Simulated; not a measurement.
# CLi3In, RPBE: a self-consistent calculation at fixed positions

Program: an electronic-structure code (development build), plane waves with its own PAW datasets. The cell is a known structure type with other elements put in, at an estimated volume. It was generated, and needn't be a real material.

## Input

Lengths are in Å, energies in eV and positions fractional. Keys for the starting density, mixing and convergence are left out.

```yaml
crystal:
  lattice:
    - [4.185385, 0.0, 0.0]
    - [0.0, 4.185385, 0.0]
    - [0.0, 0.0, 4.185385]
  atoms:
    - { symbol: C, position: [0.5, 0.5, 0.5] }
    - { symbol: Li, position: [0.5, 0.5, 0.0] }
    - { symbol: Li, position: [0.0, 0.5, 0.5] }
    - { symbol: Li, position: [0.5, 0.0, 0.5] }
    - { symbol: In, position: [0.0, 0.0, 0.0] }
kpoints:
  mp_grid: { grid: [4, 4, 4], shift: [0.0, 0.0, 0.0] }
magnetization:
  spin_polarized: false
scf:
  occupations: { method: cold, width: 0.027 }
  lower_state_search: "off"
hamiltonian:
  pseudopotentials: { kind: paw }
  xc: rpbe
basis:
  ecutwfc: 420
```

## Result

- Free energy: -6472.9876 eV per cell, -1294.5975 eV per atom (its zero depends on the PAW datasets)
- Energy extrapolated to zero smearing: -6472.9865 eV per cell
- Valence electrons: 26
- k-points at the start of the run: 10
- Spin: not polarised

Electrons near each atom are the smooth valence density's integral over a sphere (radii in Å: C 1.06, Li 1.40, In 1.40). The spheres may overlap, only waves up to 11 Å⁻¹ are summed, and the values aren't ionic charges.

| Atom | Electrons |
|---|---|
| C 1 | 3.42 |
| Li 2 | 3.10 |
| Li 3 | 3.10 |
| Li 4 | 3.10 |
| In 5 | 11.36 |

Long-wave Fourier components of the smooth valence density, as its integral over the cell times exp(-iG·r), in electrons:

| h k l | d, Å | Re | Im |
|---|---|---|---|
| 0 0 1 | 4.185 | 4.05 | 0.00 |
| 0 1 0 | 4.185 | 4.05 | 0.00 |
| 1 0 0 | 4.185 | 4.05 | 0.00 |
| 0 1 1 | 2.959 | 7.93 | 0.00 |
| 0 1 -1 | 2.959 | 7.93 | 0.00 |
| 1 0 1 | 2.959 | 7.93 | 0.00 |
| 1 0 -1 | 2.959 | 7.93 | 0.00 |
| 1 1 0 | 2.959 | 7.93 | 0.00 |
| 1 -1 0 | 2.959 | 7.93 | 0.00 |
| 1 1 1 | 2.416 | 9.37 | 0.00 |
| 1 1 -1 | 2.416 | 9.37 | 0.00 |
| 1 -1 1 | 2.416 | 9.37 | 0.00 |
| 1 -1 -1 | 2.416 | 9.37 | 0.00 |
| 0 0 2 | 2.093 | 10.8 | 0.00 |

This state isn't known to be the ground state.
